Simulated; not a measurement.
# Mo4Zr2, LDA +U with spin-orbit coupling: a self-consistent calculation at fixed positions

Program: an electronic-structure code (development build), plane waves with its own PAW datasets. The cell is a known structure type with other elements put in, at an estimated volume. It was generated, and needn't be a real material.

## Input

Lengths are in Å, energies in eV and positions fractional. Keys for the starting density, mixing and convergence are left out.

```yaml
crystal:
  lattice:
    - [0.0, 3.824827, 3.824827]
    - [3.824827, 0.0, 3.824827]
    - [3.824827, 3.824827, 0.0]
  atoms:
    - { symbol: Mo, position: [0.625, 0.625, 0.625] }
    - { symbol: Mo, position: [0.125, 0.625, 0.625] }
    - { symbol: Mo, position: [0.625, 0.625, 0.125] }
    - { symbol: Mo, position: [0.625, 0.125, 0.625] }
    - { symbol: Zr, position: [0.0, 0.0, 0.0] }
    - { symbol: Zr, position: [0.25, 0.25, 0.25] }
kpoints:
  mp_grid: { grid: [4, 4, 4], shift: [0.0, 0.0, 0.0] }
magnetization:
  noncollinear: true
  spin_orbit: true
scf:
  occupations: { method: gaussian, width: 0.0473 }
hamiltonian:
  pseudopotentials: { kind: paw_fr }
  xc: lda
  hubbard:
    projectors: all-electron-ortho-atomic
    sites: [{ species: Mo, l: d, u_eff: 5.11 }]
basis:
  ecutwfc: 420
```

## Result

- Free energy: -27507.9526 eV per cell, -4584.6588 eV per atom (its zero depends on the PAW datasets)
- Energy extrapolated to zero smearing: -27507.9526 eV per cell
- Valence electrons: 80
- k-points at the start of the run: 8
- Spin: spinor wavefunctions, with every site's spin moment under 0.01 μB

Electrons near each atom are the smooth valence density's integral over a sphere (radii in Å: Mo 1.40, Zr 1.40). The spheres may overlap, only waves up to 11 Å⁻¹ are summed, and the values aren't ionic charges.

| Atom | Electrons |
|---|---|
| Mo 1 | 12.82 |
| Mo 2 | 12.82 |
| Mo 3 | 12.82 |
| Mo 4 | 12.82 |
| Zr 5 | 9.96 |
| Zr 6 | 9.96 |

Eigenvalues of the Hubbard occupation matrices (spin and orbital together):

- Mo 1 4d: 0.46 0.46 0.46 0.46 0.48 0.48 0.63 0.63 0.64 0.64
- Mo 2 4d: 0.46 0.46 0.46 0.46 0.48 0.48 0.63 0.63 0.64 0.64
- Mo 3 4d: 0.46 0.46 0.46 0.46 0.48 0.48 0.63 0.63 0.64 0.64
- Mo 4 4d: 0.46 0.46 0.46 0.46 0.48 0.48 0.63 0.63 0.64 0.64

Long-wave Fourier components of the smooth valence density, as its integral over the cell times exp(-iG·r), in electrons:

| h k l | d, Å | Re | Im |
|---|---|---|---|
| 0 1 0 | 4.417 | -6.43 | 6.43 |
| 1 0 0 | 4.417 | -6.43 | 6.43 |
| 1 1 1 | 4.417 | -6.43 | -6.43 |
| 0 0 1 | 4.417 | -6.43 | 6.43 |
| 0 1 -1 | 2.705 | 10.3 | 0.00 |
| 1 0 -1 | 2.705 | 10.3 | 0.00 |
| 1 -1 0 | 2.705 | 10.3 | 0.00 |
| 1 1 2 | 2.705 | 10.3 | 0.00 |
| 1 2 1 | 2.705 | 10.3 | 0.00 |
| 2 1 1 | 2.705 | 10.3 | 0.00 |
| 0 2 1 | 2.307 | 11.8 | 11.8 |
| 2 0 1 | 2.307 | 11.8 | 11.8 |
| 1 1 -1 | 2.307 | 11.8 | -11.8 |
| 1 2 0 | 2.307 | 11.8 | 11.8 |

A later search on this cell and these settings reached a lower state, so the state above isn't the ground state.
